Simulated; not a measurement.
# TaO4Ba, a composed functional: a self-consistent calculation at fixed positions

Program: an electronic-structure code (development build), plane waves with its own PAW datasets. The system is an isolated atom, molecule or cluster in a periodic box.

## Input

Lengths are in Å, energies in eV and positions fractional. Keys for the starting density, mixing and convergence are left out.

```yaml
crystal:
  lattice:
    - [16.314061, 0.0, 0.0]
    - [0.0, 14.264389, 0.0]
    - [0.0, 0.0, 14.414678]
  atoms:
    - { symbol: Ta, position: [0.543245523, 0.471005723, 0.50844244] }
    - { symbol: O, position: [0.468327171, 0.506799281, 0.410118094] }
    - { symbol: O, position: [0.464258327, 0.414439096, 0.589881906] }
    - { symbol: O, position: [0.541209221, 0.585560904, 0.568839565] }
    - { symbol: O, position: [0.637630369, 0.515435725, 0.431500374] }
    - { symbol: Ba, position: [0.362369631, 0.572040611, 0.565150929] }
kpoints:
  mp_grid: { grid: [1, 1, 1], shift: [0.0, 0.0, 0.0] }
magnetization:
  spin_polarized: false
scf:
  occupations: { method: fermi_dirac, width: 0.0141 }
  lower_state_search: "off"
hamiltonian:
  pseudopotentials: { kind: paw }
  xc: { exchange: { slater: 0.7, pbe: 0.3 }, correlation: pbe }
basis:
  ecutwfc: 420
```

## Result

- Free energy: -17692.4934 eV per cell, -2948.7489 eV per atom (its zero depends on the PAW datasets)
- Energy extrapolated to zero smearing: -17692.4776 eV per cell
- Valence electrons: 47
- k-points at the start of the run: 1
- Spin: not polarised

Electrons near each atom are the smooth valence density's integral over a sphere (radii in Å: Ta 1.40, O 0.95, Ba 1.40). The spheres may overlap, only waves up to 11 Å⁻¹ are summed, and the values aren't ionic charges.

| Atom | Electrons |
|---|---|
| Ta 1 | 11.94 |
| O 2 | 5.50 |
| O 3 | 5.56 |
| O 4 | 5.57 |
| O 5 | 5.41 |
| Ba 6 | 7.28 |

Long-wave Fourier components of the smooth valence density, as its integral over the cell times exp(-iG·r), in electrons:

| h k l | d, Å | Re | Im |
|---|---|---|---|
| 1 0 0 | 16.314 | -39.9 | 0.45 |
| 0 0 1 | 14.415 | -41.9 | 4.02 |
| 0 1 0 | 14.264 | -42.9 | 2.42 |
| 1 0 1 | 10.802 | 39.3 | -4.46 |
| 1 0 -1 | 10.802 | 31.9 | 2.71 |
| 1 1 0 | 10.738 | 37.7 | -2.01 |
| 1 -1 0 | 10.738 | 35.3 | -0.13 |
| 0 1 1 | 10.139 | 37.8 | -4.86 |
| 0 1 -1 | 10.139 | 38.8 | 0.53 |
| 1 1 1 | 8.611 | -37.0 | 5.16 |
| 1 1 -1 | 8.611 | -30.4 | -0.66 |
| 1 -1 1 | 8.611 | -34.9 | 2.50 |
| 1 -1 -1 | 8.611 | -28.0 | -1.45 |
| 2 0 0 | 8.157 | 24.0 | -1.86 |

This state isn't known to be the ground state.
